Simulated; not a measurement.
# ClLuO4Bi2, PBE: a self-consistent calculation at fixed positions

Program: an electronic-structure code (development build), plane waves with its own PAW datasets. The cell is strained, with displaced atoms. It was generated, and needn't be a real material.

## Input

Lengths are in Å, energies in eV and positions fractional. Keys for the starting density, mixing and convergence are left out.

```yaml
crystal:
  lattice:
    - [3.910839, 0.004364, -0.071325]
    - [0.004364, 3.945329, 0.00188]
    - [-0.165216, 0.004354, 9.04241]
  atoms:
    - { symbol: Cl, position: [0.002818, 0.959368, 0.513415] }
    - { symbol: Lu, position: [0.034709, 0.967054, 0.994937] }
    - { symbol: O, position: [0.503399, 0.990101, 0.840666] }
    - { symbol: O, position: [0.980908, 0.511096, 0.845024] }
    - { symbol: O, position: [0.480604, 0.01225, 0.15636] }
    - { symbol: O, position: [0.004339, 0.533385, 0.173398] }
    - { symbol: Bi, position: [0.512834, 0.500205, 0.717482] }
    - { symbol: Bi, position: [0.520799, 0.496575, 0.281561] }
kpoints:
  mp_grid: { grid: [5, 5, 2], shift: [0.0, 0.0, 0.5] }
magnetization:
  spin_polarized: false
scf:
  occupations: { method: fermi_dirac, width: 0.0213 }
  lower_state_search: "off"
hamiltonian:
  pseudopotentials: { kind: paw }
  xc: pbe
basis:
  ecutwfc: 420
```

## Result

- Free energy: -42880.2712 eV per cell, -5360.0339 eV per atom (its zero depends on the PAW datasets)
- Energy extrapolated to zero smearing: -42880.2712 eV per cell
- Valence electrons: 86
- k-points at the start of the run: 25
- Spin: not polarised

Electrons near each atom are the smooth valence density's integral over a sphere (radii in Å: Cl 1.28, Lu 1.40, O 0.95, Bi 1.40). The spheres may overlap, only waves up to 11 Å⁻¹ are summed, and the values aren't ionic charges.

| Atom | Electrons |
|---|---|
| Cl 1 | 6.18 |
| Lu 2 | 22.83 |
| O 3 | 5.67 |
| O 4 | 5.69 |
| O 5 | 5.67 |
| O 6 | 5.68 |
| Bi 7 | 12.70 |
| Bi 8 | 12.73 |

Long-wave Fourier components of the smooth valence density, as its integral over the cell times exp(-iG·r), in electrons:

| h k l | d, Å | Re | Im |
|---|---|---|---|
| 0 0 1 | 9.038 | 24.0 | 0.98 |
| 0 0 2 | 4.519 | -3.52 | 0.81 |
| 0 1 0 | 3.945 | 4.23 | 6.40 |
| 1 0 0 | 3.909 | 4.36 | -2.30 |
| 1 0 -1 | 3.636 | 18.1 | -4.89 |
| 0 1 1 | 3.617 | 18.1 | 4.66 |
| 0 1 -1 | 3.615 | 18.8 | 2.19 |
| 1 0 1 | 3.541 | 16.7 | -3.84 |
| 0 0 3 | 3.013 | 4.79 | 3.95 |
| 1 0 -2 | 3.011 | 35.2 | -6.28 |
| 0 1 2 | 2.974 | 34.7 | 3.82 |
| 0 1 -2 | 2.970 | 34.9 | 3.94 |
| 1 0 2 | 2.904 | 31.8 | -4.01 |
| 1 1 0 | 2.780 | 16.7 | -0.36 |

This state isn't known to be the ground state.
